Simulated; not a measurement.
# F6FeNb, PBE: a self-consistent calculation at fixed positions

Program: an electronic-structure code (development build), plane waves with its own PAW datasets. The cell is strained, with displaced atoms. It was generated, and needn't be a real material.

## Input

Lengths are in Å, energies in eV and positions fractional. Keys for the starting density, mixing and convergence are left out.

```yaml
crystal:
  lattice:
    - [2.668938, 4.636558, 0.047118]
    - [-2.697939, 4.653302, 0.033784]
    - [0.021322, -3.05579, 4.694027]
  atoms:
    - { symbol: F, position: [0.356111, 0.172957, 0.270157] }
    - { symbol: F, position: [0.738077, 0.349349, 0.260159] }
    - { symbol: F, position: [0.172851, 0.743271, 0.267861] }
    - { symbol: F, position: [0.633391, 0.834123, 0.729382] }
    - { symbol: F, position: [0.262458, 0.652132, 0.744979] }
    - { symbol: F, position: [0.831328, 0.265197, 0.735701] }
    - { symbol: Fe, position: [0.003211, 0.998187, 0.003989] }
    - { symbol: Nb, position: [0.491662, 0.503709, 0.493262] }
kpoints:
  mp_grid: { grid: [4, 4, 4], shift: [0.0, 0.5, 0.0] }
magnetization:
  spin_polarized: false
scf:
  occupations: { method: fermi_dirac }
  lower_state_search: "off"
hamiltonian:
  pseudopotentials: { kind: paw }
  xc: pbe
basis:
  ecutwfc: 420
```

## Result

- Free energy: -13885.1590 eV per cell, -1735.6449 eV per atom (its zero depends on the PAW datasets)
- Energy extrapolated to zero smearing: -13885.0602 eV per cell
- Valence electrons: 71
- k-points at the start of the run: 32
- Spin: not polarised

Electrons near each atom are the smooth valence density's integral over a sphere (radii in Å: F 0.96, Fe 1.40, Nb 1.40). The spheres may overlap, only waves up to 11 Å⁻¹ are summed, and the values aren't ionic charges.

| Atom | Electrons |
|---|---|
| F 1 | 6.75 |
| F 2 | 6.76 |
| F 3 | 6.77 |
| F 4 | 6.74 |
| F 5 | 6.75 |
| F 6 | 6.73 |
| Fe 7 | 15.38 |
| Nb 8 | 12.39 |

Long-wave Fourier components of the smooth valence density, as its integral over the cell times exp(-iG·r), in electrons:

| h k l | d, Å | Re | Im |
|---|---|---|---|
| 0 0 1 | 4.720 | 0.75 | -0.66 |
| 0 1 0 | 4.432 | 2.29 | 0.26 |
| 1 0 0 | 4.421 | 1.30 | -1.05 |
| 1 1 -1 | 4.391 | 1.73 | 0.59 |
| 1 1 0 | 3.915 | 29.8 | -0.49 |
| 0 1 -1 | 3.885 | 29.0 | 0.00 |
| 1 0 -1 | 3.855 | 29.1 | 0.26 |
| 1 0 1 | 2.831 | 10.9 | -0.10 |
| 0 1 1 | 2.825 | 9.68 | -0.05 |
| 1 1 -2 | 2.792 | 10.6 | 0.08 |
| 1 2 -1 | 2.689 | 4.26 | 0.65 |
| 1 -1 0 | 2.683 | 3.05 | 0.17 |
| 2 1 -1 | 2.675 | 3.87 | -0.38 |
| 1 1 1 | 2.437 | 6.85 | -0.79 |

This state isn't known to be the ground state.
